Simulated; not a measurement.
# Li6P2, a composed functional: a self-consistent calculation at fixed positions

Program: an electronic-structure code (development build), plane waves with its own PAW datasets. The cell is strained, with displaced atoms. It was generated, and needn't be a real material.

## Input

Lengths are in Å, energies in eV and positions fractional. Keys for the starting density, mixing and convergence are left out.

```yaml
crystal:
  lattice:
    - [4.298653, -0.031282, -0.084584]
    - [-2.176418, 3.688811, 0.027508]
    - [-0.151154, -0.030506, 7.51874]
  atoms:
    - { symbol: Li, position: [0.930553, 0.893151, 0.255067] }
    - { symbol: Li, position: [0.002216, 0.031107, 0.768418] }
    - { symbol: Li, position: [0.407766, 0.739442, 0.538175] }
    - { symbol: Li, position: [0.680712, 0.353375, 0.076751] }
    - { symbol: Li, position: [0.348069, 0.692259, 0.87782] }
    - { symbol: Li, position: [0.598358, 0.284211, 0.466499] }
    - { symbol: P, position: [0.344773, 0.646806, 0.266651] }
    - { symbol: P, position: [0.698623, 0.288146, 0.76512] }
kpoints:
  mp_grid: { grid: [5, 5, 3], shift: [0.0, 0.0, 0.5] }
magnetization:
  spin_polarized: false
scf:
  occupations: { method: fermi_dirac }
  lower_state_search: "off"
hamiltonian:
  pseudopotentials: { kind: paw }
  xc: { exchange: r2scan, correlation: pbe }
basis:
  ecutwfc: 500
```

## Result

- Free energy: -2754.4380 eV per cell, -344.3048 eV per atom (its zero depends on the PAW datasets)
- Energy extrapolated to zero smearing: -2754.4379 eV per cell
- Valence electrons: 28
- k-points at the start of the run: 38
- Spin: not polarised

Electrons near each atom are the smooth valence density's integral over a sphere (radii in Å: Li 1.40, P 1.39). The spheres may overlap, only waves up to 11 Å⁻¹ are summed, and the values aren't ionic charges.

| Atom | Electrons |
|---|---|
| Li 1 | 3.01 |
| Li 2 | 3.07 |
| Li 3 | 3.12 |
| Li 4 | 2.73 |
| Li 5 | 2.86 |
| Li 6 | 2.89 |
| P 7 | 4.60 |
| P 8 | 4.68 |

Long-wave Fourier components of the smooth valence density, as its integral over the cell times exp(-iG·r), in electrons:

| h k l | d, Å | Re | Im |
|---|---|---|---|
| 0 0 1 | 7.514 | -0.75 | 0.64 |
| 0 0 2 | 3.757 | -4.77 | 2.09 |
| 1 -1 0 | 3.732 | -3.27 | 0.93 |
| 1 0 0 | 3.684 | -4.04 | 1.47 |
| 0 1 0 | 3.673 | -1.22 | 0.68 |
| 1 -1 -1 | 3.384 | 0.14 | 1.13 |
| 1 0 -1 | 3.360 | 2.74 | 0.44 |
| 0 1 -1 | 3.311 | -3.58 | -1.94 |
| 1 -1 1 | 3.303 | 0.00 | -2.19 |
| 0 1 1 | 3.289 | 2.06 | 0.74 |
| 1 0 1 | 3.259 | 1.13 | 0.99 |
| 1 -1 -2 | 2.689 | -2.16 | -1.35 |
| 1 0 -2 | 2.683 | -7.05 | 0.07 |
| 0 1 -2 | 2.638 | -1.85 | -1.70 |

This state isn't known to be the ground state.
